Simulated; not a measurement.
# Lu6AgSc2, PBE with spin-orbit coupling: a self-consistent calculation at fixed positions

Program: an electronic-structure code (development build), plane waves with its own PAW datasets. The cell is a known structure type with other elements put in, then strained and with its atoms displaced. It was generated, and needn't be a real material.

## Input

Lengths are in Å, energies in eV and positions fractional. Keys for the starting density, mixing and convergence are left out.

```yaml
crystal:
  lattice:
    - [3.80663, 6.503625, -0.081278]
    - [-3.879941, 6.545951, -0.052083]
    - [-0.015685, -0.041365, 4.217077]
  atoms:
    - { symbol: Lu, position: [0.240752, 0.770578, 0.047373] }
    - { symbol: Lu, position: [0.753209, 0.99451, 0.990122] }
    - { symbol: Lu, position: [0.967027, 0.27052, 0.957145] }
    - { symbol: Ag, position: [0.003898, 0.989453, 0.507327] }
    - { symbol: Lu, position: [0.605194, 0.417511, 0.497238] }
    - { symbol: Lu, position: [0.412771, 0.98446, 0.496876] }
    - { symbol: Lu, position: [0.009901, 0.611712, 0.538898] }
    - { symbol: Sc, position: [0.357565, 0.321833, 0.02539] }
    - { symbol: Sc, position: [0.676857, 0.659017, 0.000834] }
kpoints:
  mp_grid: { grid: [3, 3, 4], shift: [0.0, 0.5, 0.0] }
magnetization:
  noncollinear: true
  spin_orbit: true
scf:
  occupations: { method: cold, width: 0.025 }
hamiltonian:
  pseudopotentials: { kind: paw_fr }
  xc: pbe
basis:
  ecutwfc: 420
```

## Result

- Free energy: -100359.1939 eV per cell, -11151.0215 eV per atom (its zero depends on the PAW datasets)
- Energy extrapolated to zero smearing: -100359.1941 eV per cell
- Valence electrons: 191
- k-points at the start of the run: 19
- Spin: spinor wavefunctions, with every site's spin moment under 0.01 μB

Electrons near each atom are the smooth valence density's integral over a sphere (radii in Å: Lu 1.40, Ag 1.40, Sc 1.40). The spheres may overlap, only waves up to 11 Å⁻¹ are summed, and the values aren't ionic charges.

| Atom | Electrons |
|---|---|
| Lu 1 | 23.11 |
| Lu 2 | 23.11 |
| Lu 3 | 23.07 |
| Ag 4 | 18.45 |
| Lu 5 | 22.97 |
| Lu 6 | 22.91 |
| Lu 7 | 22.91 |
| Sc 8 | 9.68 |
| Sc 9 | 9.87 |

Long-wave Fourier components of the smooth valence density, as its integral over the cell times exp(-iG·r), in electrons:

| h k l | d, Å | Re | Im |
|---|---|---|---|
| 0 1 0 | 6.655 | 16.1 | 7.05 |
| 1 0 0 | 6.590 | 16.4 | 6.16 |
| 1 1 0 | 6.524 | 20.3 | -1.59 |
| 0 0 1 | 4.216 | -0.28 | 4.24 |
| 1 -1 0 | 3.843 | -20.6 | -7.73 |
| 1 2 0 | 3.804 | -17.1 | 1.69 |
| 2 1 0 | 3.767 | -4.16 | 6.16 |
| 1 0 -1 | 3.579 | 18.5 | -5.89 |
| 1 1 -1 | 3.574 | 6.87 | 7.73 |
| 0 1 -1 | 3.567 | 3.00 | -2.46 |
| 0 1 1 | 3.556 | 15.6 | -7.63 |
| 1 0 1 | 3.525 | 1.89 | 16.2 |
| 1 1 1 | 3.509 | 8.85 | -6.85 |
| 0 2 0 | 3.328 | 19.4 | 12.7 |

This state isn't known to be the ground state.
